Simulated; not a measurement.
# Ce3Pd3In3, r2SCAN: a self-consistent calculation at fixed positions

Program: an electronic-structure code (development build), plane waves with its own PAW datasets. The cell is a known structure type with other elements put in, at an estimated volume. It was generated, and needn't be a real material.

## Input

Lengths are in Å, energies in eV and positions fractional. Keys for the starting density, mixing and convergence are left out.

```yaml
crystal:
  lattice:
    - [3.772909, 6.534866, 0.0]
    - [-3.772909, 6.534866, 0.0]
    - [0.0, 0.0, 4.171863]
  atoms:
    - { symbol: Ce, position: [0.585, 0.415, 0.5] }
    - { symbol: Ce, position: [0.415, 0.0, 0.5] }
    - { symbol: Ce, position: [0.0, 0.585, 0.5] }
    - { symbol: Pd, position: [0.0, 0.0, 0.5] }
    - { symbol: Pd, position: [0.3333, 0.3334, 0.0] }
    - { symbol: Pd, position: [0.6667, 0.6666, 0.0] }
    - { symbol: In, position: [0.245, 0.755, 0.0] }
    - { symbol: In, position: [0.755, 0.0, 0.0] }
    - { symbol: In, position: [0.0, 0.245, 0.0] }
kpoints:
  mp_grid: { grid: [3, 3, 4], shift: [0.0, 0.0, 0.5] }
magnetization:
  spin_polarized: false
scf:
  occupations: { method: fermi_dirac }
  lower_state_search: standard
hamiltonian:
  pseudopotentials: { kind: paw }
  xc: r2scan
basis:
  ecutwfc: 500
```

## Result

- Free energy: -57568.9420 eV per cell, -6396.5491 eV per atom (its zero depends on the PAW datasets)
- Energy extrapolated to zero smearing: -57568.6851 eV per cell
- Valence electrons: 129
- k-points at the start of the run: 8
- Spin: not polarised

Electrons near each atom are the smooth valence density's integral over a sphere (radii in Å: Ce 1.40, Pd 1.40, In 1.40). The spheres may overlap, only waves up to 11 Å⁻¹ are summed, and the values aren't ionic charges.

| Atom | Electrons |
|---|---|
| Ce 1 | 9.28 |
| Ce 2 | 9.28 |
| Ce 3 | 9.28 |
| Pd 4 | 17.42 |
| Pd 5 | 17.37 |
| Pd 6 | 17.37 |
| In 7 | 11.60 |
| In 8 | 11.60 |
| In 9 | 11.60 |

Long-wave Fourier components of the smooth valence density, as its integral over the cell times exp(-iG·r), in electrons:

| h k l | d, Å | Re | Im |
|---|---|---|---|
| 0 1 0 | 6.535 | 5.23 | 0.00 |
| 1 0 0 | 6.535 | 5.25 | 0.00 |
| 1 1 0 | 6.535 | 5.25 | 0.00 |
| 0 0 1 | 4.172 | 22.1 | 0.00 |
| 1 -1 0 | 3.773 | 24.5 | 5.65 |
| 1 2 0 | 3.773 | 24.5 | 5.65 |
| 2 1 0 | 3.773 | 24.5 | -5.65 |
| 0 1 1 | 3.516 | -13.0 | 0.00 |
| 0 1 -1 | 3.516 | -13.0 | 0.00 |
| 1 0 1 | 3.516 | -12.9 | 0.00 |
| 1 0 -1 | 3.516 | -12.9 | 0.00 |
| 1 1 1 | 3.516 | -12.9 | 0.00 |
| 1 1 -1 | 3.516 | -12.9 | 0.00 |
| 0 2 0 | 3.267 | 2.02 | 0.00 |

This state isn't known to be the ground state.
